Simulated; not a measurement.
# SSeNa2Cu2, a composed functional: a self-consistent calculation at fixed positions

Program: an electronic-structure code (development build), plane waves with its own PAW datasets. The cell is a crystal's, with a point defect. It was generated, and needn't be a real material.

## Input

Lengths are in Å, energies in eV and positions fractional. Keys for the starting density, mixing and convergence are left out.

```yaml
crystal:
  lattice:
    - [3.866276, 0.041214, 0.068027]
    - [0.041214, 4.087538, 0.057415]
    - [0.113157, 0.095504, 6.591159]
  atoms:
    - { symbol: S, position: [0.235419, 0.246439, 0.678286] }
    - { symbol: Se, position: [0.680182, 0.70472, 0.300005] }
    - { symbol: Na, position: [0.247004, 0.176393, 0.1688] }
    - { symbol: Na, position: [0.820454, 0.764689, 0.843597] }
    - { symbol: Cu, position: [0.778976, 0.223049, 0.482131], spin: 1.0 }
    - { symbol: Cu, position: [0.242845, 0.788405, 0.514126], spin: 1.0 }
kpoints:
  mp_grid: { grid: [3, 3, 2], shift: [0, 0, 0] }
magnetization:
  spin_polarized: true
scf:
  occupations: { method: fermi_dirac }
hamiltonian:
  pseudopotentials: { kind: paw }
  xc:
    exchange: pbe
    correlation: pbe
    exx: { coeff: 0.165, omega: 0.297 }
total_charge: -1
basis:
  ecutwfc: 420
```

## Result

The hybrid ran on the mesh above. Its free energy and density were then corrected to a 5×5×3 mesh, by adding the change that a PBE run showed between the two meshes.

- Free energy: -22586.4635 eV per cell, -3764.4106 eV per atom (its zero depends on the PAW datasets)
- Valence electrons: 79
- k-points at the start of the run: 10
- Spin: collinear, with every site's spin moment under 0.01 μB

Electrons near each atom are the smooth valence density's integral over a sphere (radii in Å: S 1.32, Se 1.40, Na 1.40, Cu 1.40). The spheres may overlap, only waves up to 11 Å⁻¹ are summed, and the values aren't ionic charges.

| Atom | Electrons |
|---|---|
| S 1 | 5.64 |
| Se 2 | 15.49 |
| Na 3 | 8.48 |
| Na 4 | 8.43 |
| Cu 5 | 19.03 |
| Cu 6 | 19.14 |

Long-wave Fourier components of the smooth valence density, as its integral over the cell times exp(-iG·r), in electrons:

| h k l | d, Å | Re | Im |
|---|---|---|---|
| 0 0 1 | 6.586 | -33.6 | -10.1 |
| 0 1 0 | 4.086 | 7.12 | 8.91 |
| 1 0 0 | 3.864 | 1.90 | 6.69 |
| 0 1 1 | 3.516 | -3.85 | 0.01 |
| 0 1 -1 | 3.429 | -2.93 | -2.17 |
| 1 0 1 | 3.384 | 4.39 | 5.60 |
| 0 0 2 | 3.293 | 12.2 | 5.61 |
| 1 0 -1 | 3.284 | -4.94 | -8.58 |
| 1 1 0 | 2.836 | 6.64 | -9.94 |
| 1 -1 0 | 2.780 | -2.37 | -2.32 |
| 1 1 1 | 2.648 | -40.7 | 10.6 |
| 0 1 2 | 2.600 | -6.23 | -9.51 |
| 1 -1 1 | 2.566 | 29.3 | -11.0 |
| 1 1 -1 | 2.563 | -18.3 | 0.03 |

This state isn't known to be the ground state.
